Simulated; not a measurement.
# Sn2S2Ir3, r2SCAN with spin-orbit coupling: a self-consistent calculation at fixed positions

Program: an electronic-structure code (development build), plane waves with its own PAW datasets. The cell is a known structure type with other elements put in, at an estimated volume. It was generated, and needn't be a real material.

## Input

Lengths are in Å, energies in eV and positions fractional. Keys for the starting density, mixing and convergence are left out.

```yaml
crystal:
  lattice:
    - [2.825293, 1.631183, 4.548877]
    - [-2.825293, 1.631183, 4.548877]
    - [0.0, -3.262365, 4.548877]
  atoms:
    - { symbol: Sn, position: [0.5, 0.5, 0.5] }
    - { symbol: S, position: [0.2178, 0.2178, 0.2178] }
    - { symbol: S, position: [0.7822, 0.7822, 0.7822] }
    - { symbol: Ir, position: [0.5, 0.5, 0.0], spin: 1, spin_axis: [0.0, -0.58279, 0.81262] }
    - { symbol: Ir, position: [0.0, 0.5, 0.5], spin: 1, spin_axis: [0.0, -0.58279, 0.81262] }
    - { symbol: Ir, position: [0.5, 0.0, 0.5], spin: 1, spin_axis: [0.0, -0.58279, 0.81262] }
    - { symbol: Sn, position: [0.0, 0.0, 0.0] }
kpoints:
  mp_grid: { grid: [4, 4, 4], shift: [0.5, 0.5, 0.5] }
magnetization:
  noncollinear: true
  spin_orbit: true
scf:
  occupations: { method: fermi_dirac, width: 0.0202 }
hamiltonian:
  pseudopotentials: { kind: paw_fr }
  xc: r2scan
basis:
  ecutwfc: 500
```

## Result

- Free energy: -49641.4171 eV per cell, -7091.6310 eV per atom (its zero depends on the PAW datasets)
- Energy extrapolated to zero smearing: -49641.4156 eV per cell
- Valence electrons: 91
- k-points at the start of the run: 20
- Spin: spinor wavefunctions, with every site's spin moment under 0.01 μB

Electrons near each atom are the smooth valence density's integral over a sphere (radii in Å: Sn 1.40, S 1.32, Ir 1.40). The spheres may overlap, only waves up to 11 Å⁻¹ are summed, and the values aren't ionic charges.

| Atom | Electrons |
|---|---|
| Sn 1 | 12.26 |
| S 2 | 5.81 |
| S 3 | 5.81 |
| Ir 4 | 16.33 |
| Ir 5 | 16.33 |
| Ir 6 | 16.33 |
| Sn 7 | 12.22 |

Long-wave Fourier components of the smooth valence density, as its integral over the cell times exp(-iG·r), in electrons:

| h k l | d, Å | Re | Im |
|---|---|---|---|
| 0 1 0 | 4.606 | -11.7 | 0.00 |
| 1 0 0 | 4.606 | -11.7 | 0.00 |
| 0 0 1 | 4.606 | -11.7 | 0.00 |
| 1 1 1 | 4.549 | 35.2 | 0.00 |
| 0 1 1 | 3.977 | 0.70 | 0.00 |
| 1 0 1 | 3.977 | 0.70 | 0.00 |
| 1 1 0 | 3.977 | 0.70 | 0.00 |
| 1 -1 0 | 2.825 | 10.5 | 0.00 |
| 0 1 -1 | 2.825 | 10.5 | 0.00 |
| 1 0 -1 | 2.825 | 10.5 | 0.00 |
| 1 2 1 | 2.799 | 9.06 | 0.00 |
| 2 1 1 | 2.799 | 9.06 | 0.00 |
| 1 1 2 | 2.799 | 9.06 | 0.00 |
| 1 -1 1 | 2.408 | 23.7 | 0.00 |

This state isn't known to be the ground state.
